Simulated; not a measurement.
# Mo2I2, r2SCAN with spin-orbit coupling: a self-consistent calculation at fixed positions

Program: an electronic-structure code (development build), plane waves with its own PAW datasets. The cell is a known structure type with other elements put in, then strained and with its atoms displaced. It was generated, and needn't be a real material.

## Input

Lengths are in Å, energies in eV and positions fractional. Keys for the starting density, mixing and convergence are left out.

```yaml
crystal:
  lattice:
    - [4.357578, -0.025263, -0.019653]
    - [2.2145, -6.137381, 0.024773]
    - [0.022535, 0.028065, -4.968339]
  atoms:
    - { symbol: Mo, position: [0.407522, 0.22797, 0.644837], spin: 2, spin_axis: [0.00454, 0.00565, -0.99997] }
    - { symbol: Mo, position: [0.565442, 0.776067, 0.232161], spin: -2, spin_axis: [0.00454, 0.00565, -0.99997] }
    - { symbol: I, position: [0.13007, 0.796411, 0.815905] }
    - { symbol: I, position: [0.915461, 0.238326, 0.313839] }
kpoints:
  mp_grid: { grid: [5, 3, 4], shift: [0.5, 0.0, 0.0] }
magnetization:
  noncollinear: true
  spin_orbit: true
scf:
  occupations: { method: cold, width: 0.032 }
hamiltonian:
  pseudopotentials: { kind: paw_fr }
  xc: r2scan
basis:
  ecutwfc: 500
```

## Result

- Free energy: -24950.5425 eV per cell, -6237.6356 eV per atom (its zero depends on the PAW datasets)
- Energy extrapolated to zero smearing: -24950.5425 eV per cell
- Valence electrons: 62
- k-points at the start of the run: 60
- Spin: spinor wavefunctions
- Total spin moment of the cell: about (0.0, 0.0, 0.1) μB

Electrons near each atom are the smooth valence density's integral over a sphere (radii in Å: Mo 1.40, I 1.40). The spheres may overlap, only waves up to 11 Å⁻¹ are summed, and the values aren't ionic charges. The spin moments are the program's own, under a smooth weight round each atom that overlaps its neighbours', so an atom can show some of a neighbour's spin and they needn't add up to the total.

| Atom | Electrons | Spin moment (x, y, z), μB |
|---|---|---|
| Mo 1 | 12.34 | 0.01, 0.02, -2.85 |
| Mo 2 | 12.25 | -0.01, -0.02, 2.96 |
| I 3 | 15.10 | 0.00, 0.00, 0.01 |
| I 4 | 15.18 | 0.00, 0.00, -0.03 |

Long-wave Fourier components of the smooth valence density, as its integral over the cell times exp(-iG·r), in electrons:

| h k l | d, Å | Re | Im |
|---|---|---|---|
| 0 1 0 | 6.124 | 8.91 | -0.60 |
| 0 0 1 | 4.968 | -5.39 | -2.32 |
| 1 1 0 | 4.120 | 6.46 | -5.65 |
| 1 0 0 | 4.090 | 2.02 | -4.30 |
| 0 1 -1 | 3.880 | 5.43 | 14.6 |
| 0 1 1 | 3.837 | -4.64 | 18.1 |
| 1 1 1 | 3.179 | -19.7 | 4.02 |
| 1 0 1 | 3.177 | 21.5 | -1.72 |
| 1 1 -1 | 3.164 | 28.3 | -2.61 |
| 1 0 -1 | 3.139 | -15.9 | -2.36 |
| 0 2 0 | 3.062 | -33.7 | 4.55 |
| 1 2 0 | 2.997 | 1.18 | 4.28 |
| 1 -1 0 | 2.962 | -4.39 | 0.86 |
| 0 2 -1 | 2.620 | 5.75 | 1.33 |

This state isn't known to be the ground state.
